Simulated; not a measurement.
# Tm2S4Rb2, PBE: a self-consistent calculation at fixed positions

Program: an electronic-structure code (development build), plane waves with its own PAW datasets. The cell matches entry 4030788 of the Crystallography Open Database, at 0.992 times its volume per atom.

## Input

Lengths are in Å, energies in eV and positions fractional. Keys for the starting density, mixing and convergence are left out.

```yaml
crystal:
  lattice:
    - [4.008556, 6.943018, 0.0]
    - [-2.004278, 3.471509, 0.0]
    - [-2.004278, 1.157166, 7.590998]
  symmetry: { detect: false, time_reversal: true }
  atoms:
    - { symbol: Tm, position: [0.25, 0.0, 0.5], spin: 2.0 }
    - { symbol: Tm, position: [0.75, 0.0, 0.5], spin: 2.0 }
    - { symbol: S, position: [0.11525, 0.539, 0.6915] }
    - { symbol: S, position: [0.61525, 0.539, 0.6915] }
    - { symbol: S, position: [0.38475, 0.461, 0.3085] }
    - { symbol: S, position: [0.88475, 0.461, 0.3085] }
    - { symbol: Rb, position: [0.0, 0.0, 0.0] }
    - { symbol: Rb, position: [0.5, 0.0, 0.0] }
kpoints:
  mp_grid: { grid: [3, 5, 3], shift: [0.0, 0.5, 0.5] }
magnetization:
  spin_polarized: true
  magnetic_field: -5.87
scf:
  occupations: { method: fermi_dirac, width: 0.1322 }
  lower_state_search: standard
hamiltonian:
  pseudopotentials: { kind: paw }
  xc: pbe
basis:
  ecutwfc: 420
```

## Result

- Free energy: -35979.6635 eV per cell, -4497.4579 eV per atom (its zero depends on the PAW datasets)
- Energy extrapolated to zero smearing: -35979.3572 eV per cell
- Valence electrons: 88
- k-points at the start of the run: 23
- Spin: collinear
- Total spin moment of the cell: about 0.0 μB

Electrons near each atom are the smooth valence density's integral over a sphere (radii in Å: Tm 1.40, S 1.32, Rb 1.40). The spheres may overlap, only waves up to 11 Å⁻¹ are summed, and the values aren't ionic charges. The spin moments are the program's own, from other spheres that don't overlap.

| Atom | Electrons | Spin moment, μB |
|---|---|---|
| Tm 1 | 20.74 | -1.67 |
| Tm 2 | 20.74 | 1.67 |
| S 3 | 5.38 | -0.02 |
| S 4 | 5.38 | 0.02 |
| S 5 | 5.38 | -0.02 |
| S 6 | 5.38 | 0.02 |
| Rb 7 | 7.50 | 0.00 |
| Rb 8 | 7.50 | 0.00 |

Long-wave Fourier components of the smooth valence density, as its integral over the cell times exp(-iG·r), in electrons:

| h k l | d, Å | Re | Im |
|---|---|---|---|
| 0 0 1 | 7.591 | -34.9 | 0.00 |
| 0 0 2 | 3.796 | 34.7 | 0.00 |
| 0 1 1 | 3.432 | -22.2 | 0.00 |
| 2 0 0 | 3.432 | -22.1 | 0.00 |
| 2 1 0 | 3.432 | -22.2 | 0.00 |
| 0 1 0 | 3.321 | 30.2 | 0.00 |
| 2 0 -1 | 3.321 | 30.2 | 0.00 |
| 2 1 1 | 3.321 | 30.2 | 0.00 |
| 0 1 2 | 2.964 | 48.7 | 0.00 |
| 2 0 1 | 2.964 | 48.7 | 0.00 |
| 2 1 -1 | 2.964 | 48.7 | 0.00 |
| 0 1 -1 | 2.761 | -17.1 | 0.00 |
| 2 0 -2 | 2.761 | -17.1 | 0.00 |
| 2 1 2 | 2.761 | -17.1 | 0.00 |

This state isn't known to be the ground state. An open f shell has many self-consistent states, and a run often ends in a higher one.
